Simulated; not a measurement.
# B2GdRh3, PBE: a self-consistent calculation at fixed positions

Program: an electronic-structure code (development build), plane waves with its own PAW datasets. The cell is strained, with displaced atoms. It was generated, and needn't be a real material.

## Input

Lengths are in Å, energies in eV and positions fractional. Keys for the starting density, mixing and convergence are left out.

```yaml
crystal:
  lattice:
    - [5.426322, -0.078898, -0.22226]
    - [-2.781488, 4.769588, 0.128269]
    - [-0.128016, 0.011399, 3.064158]
  atoms:
    - { symbol: B, position: [0.358621, 0.659924, 0.911563] }
    - { symbol: B, position: [0.674466, 0.35882, 0.918825] }
    - { symbol: Gd, position: [0.988785, 0.959241, 0.072212] }
    - { symbol: Rh, position: [0.506917, 0.010625, 0.42913] }
    - { symbol: Rh, position: [0.494668, 0.448798, 0.438605] }
    - { symbol: Rh, position: [0.968039, 0.439314, 0.513854] }
kpoints:
  mp_grid: { grid: [4, 4, 6], shift: [0.0, 0.5, 0.0] }
magnetization:
  spin_polarized: false
scf:
  occupations: { method: fermi_dirac }
  lower_state_search: "off"
hamiltonian:
  pseudopotentials: { kind: paw }
  xc: pbe
basis:
  ecutwfc: 420
```

## Result

- Free energy: -28847.7620 eV per cell, -4807.9603 eV per atom (its zero depends on the PAW datasets)
- Energy extrapolated to zero smearing: -28847.3340 eV per cell
- Valence electrons: 75
- k-points at the start of the run: 48
- Spin: not polarised

Electrons near each atom are the smooth valence density's integral over a sphere (radii in Å: B 1.15, Gd 1.40, Rh 1.40). The spheres may overlap, only waves up to 11 Å⁻¹ are summed, and the values aren't ionic charges.

| Atom | Electrons |
|---|---|
| B 1 | 2.82 |
| B 2 | 3.57 |
| Gd 3 | 16.01 |
| Rh 4 | 16.71 |
| Rh 5 | 16.93 |
| Rh 6 | 16.82 |

Long-wave Fourier components of the smooth valence density, as its integral over the cell times exp(-iG·r), in electrons:

| h k l | d, Å | Re | Im |
|---|---|---|---|
| 1 -1 0 | 4.755 | -2.06 | -4.36 |
| 0 1 0 | 4.729 | -1.20 | -6.84 |
| 1 0 0 | 4.640 | -2.52 | 4.16 |
| 0 0 1 | 3.056 | -18.7 | -11.1 |
| 1 -2 0 | 2.758 | 1.37 | -4.51 |
| 2 -1 0 | 2.705 | 2.12 | 0.68 |
| 1 1 0 | 2.691 | 2.46 | 1.71 |
| 1 -1 -1 | 2.664 | 19.3 | 4.12 |
| 1 0 -1 | 2.636 | 15.3 | -5.00 |
| 0 1 1 | 2.573 | 15.1 | 2.81 |
| 0 1 -1 | 2.560 | 15.2 | 14.7 |
| 1 -1 1 | 2.487 | 14.1 | -4.84 |
| 1 0 1 | 2.476 | 14.6 | 2.40 |
| 2 -2 0 | 2.378 | 29.9 | -10.1 |

This state isn't known to be the ground state.
